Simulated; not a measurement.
# S4Pd4Ir4, PBE: a self-consistent calculation at fixed positions

Program: an electronic-structure code (development build), plane waves with its own PAW datasets. The cell is a known structure type with other elements put in, then strained and with its atoms displaced. It was generated, and needn't be a real material.

## Input

Lengths are in Å, energies in eV and positions fractional. Keys for the starting density, mixing and convergence are left out.

```yaml
crystal:
  lattice:
    - [-0.077328, 4.882907, 3.586192]
    - [0.026194, -5.167341, 3.962988]
    - [5.777839, 0.08243, -3.813711]
  atoms:
    - { symbol: S, position: [0.727887, 0.322803, 0.974542] }
    - { symbol: S, position: [0.294765, 0.721201, 0.969863] }
    - { symbol: S, position: [0.466256, 0.554929, 0.521019] }
    - { symbol: S, position: [0.057613, 0.947407, 0.44631] }
    - { symbol: Pd, position: [0.872771, 0.529305, 0.768149] }
    - { symbol: Pd, position: [0.754218, 0.125936, 0.34531] }
    - { symbol: Pd, position: [0.895034, 0.099653, 0.759477] }
    - { symbol: Pd, position: [0.285672, 0.087997, 0.21775] }
    - { symbol: Ir, position: [0.651753, 0.606245, 0.248039] }
    - { symbol: Ir, position: [0.351584, 0.389143, 0.69196] }
    - { symbol: Ir, position: [0.111481, 0.576405, 0.263433] }
    - { symbol: Ir, position: [0.320152, 0.880089, 0.795939] }
kpoints:
  mp_grid: { grid: [4, 4, 3], shift: [0.0, 0.0, 0.0] }
magnetization:
  spin_polarized: false
scf:
  occupations: { method: fermi_dirac }
  lower_state_search: "off"
hamiltonian:
  pseudopotentials: { kind: paw }
  xc: pbe
basis:
  ecutwfc: 420
```

## Result

- Free energy: -79233.4286 eV per cell, -6602.7857 eV per atom (its zero depends on the PAW datasets)
- Energy extrapolated to zero smearing: -79233.2493 eV per cell
- Valence electrons: 164
- k-points at the start of the run: 26
- Spin: not polarised

Electrons near each atom are the smooth valence density's integral over a sphere (radii in Å: S 1.32, Pd 1.40, Ir 1.40). The spheres may overlap, only waves up to 11 Å⁻¹ are summed, and the values aren't ionic charges.

| Atom | Electrons |
|---|---|
| S 1 | 5.68 |
| S 2 | 6.62 |
| S 3 | 5.92 |
| S 4 | 5.53 |
| Pd 5 | 17.42 |
| Pd 6 | 17.15 |
| Pd 7 | 17.12 |
| Pd 8 | 17.18 |
| Ir 9 | 15.79 |
| Ir 10 | 16.18 |
| Ir 11 | 16.01 |
| Ir 12 | 16.38 |

Long-wave Fourier components of the smooth valence density, as its integral over the cell times exp(-iG·r), in electrons:

| h k l | d, Å | Re | Im |
|---|---|---|---|
| 0 0 1 | 5.751 | -4.91 | 2.12 |
| 0 1 0 | 5.496 | -5.63 | -6.17 |
| 0 1 -1 | 5.491 | -3.03 | 11.1 |
| 1 0 -1 | 5.241 | -2.66 | -13.5 |
| 1 0 0 | 5.141 | 6.17 | -2.97 |
| 1 -1 0 | 5.014 | -9.94 | -5.14 |
| 1 -1 -1 | 3.820 | -5.52 | -9.93 |
| 1 1 -1 | 3.766 | -10.8 | -29.8 |
| 1 -1 1 | 3.740 | -18.1 | -12.5 |
| 0 1 1 | 3.270 | 3.02 | 2.68 |
| 0 1 -2 | 3.267 | 8.16 | -9.24 |
| 1 0 -2 | 3.237 | 6.82 | -8.00 |
| 1 1 -2 | 3.172 | 12.7 | -3.80 |
| 1 0 1 | 3.167 | 1.03 | 1.61 |

This state isn't known to be the ground state.
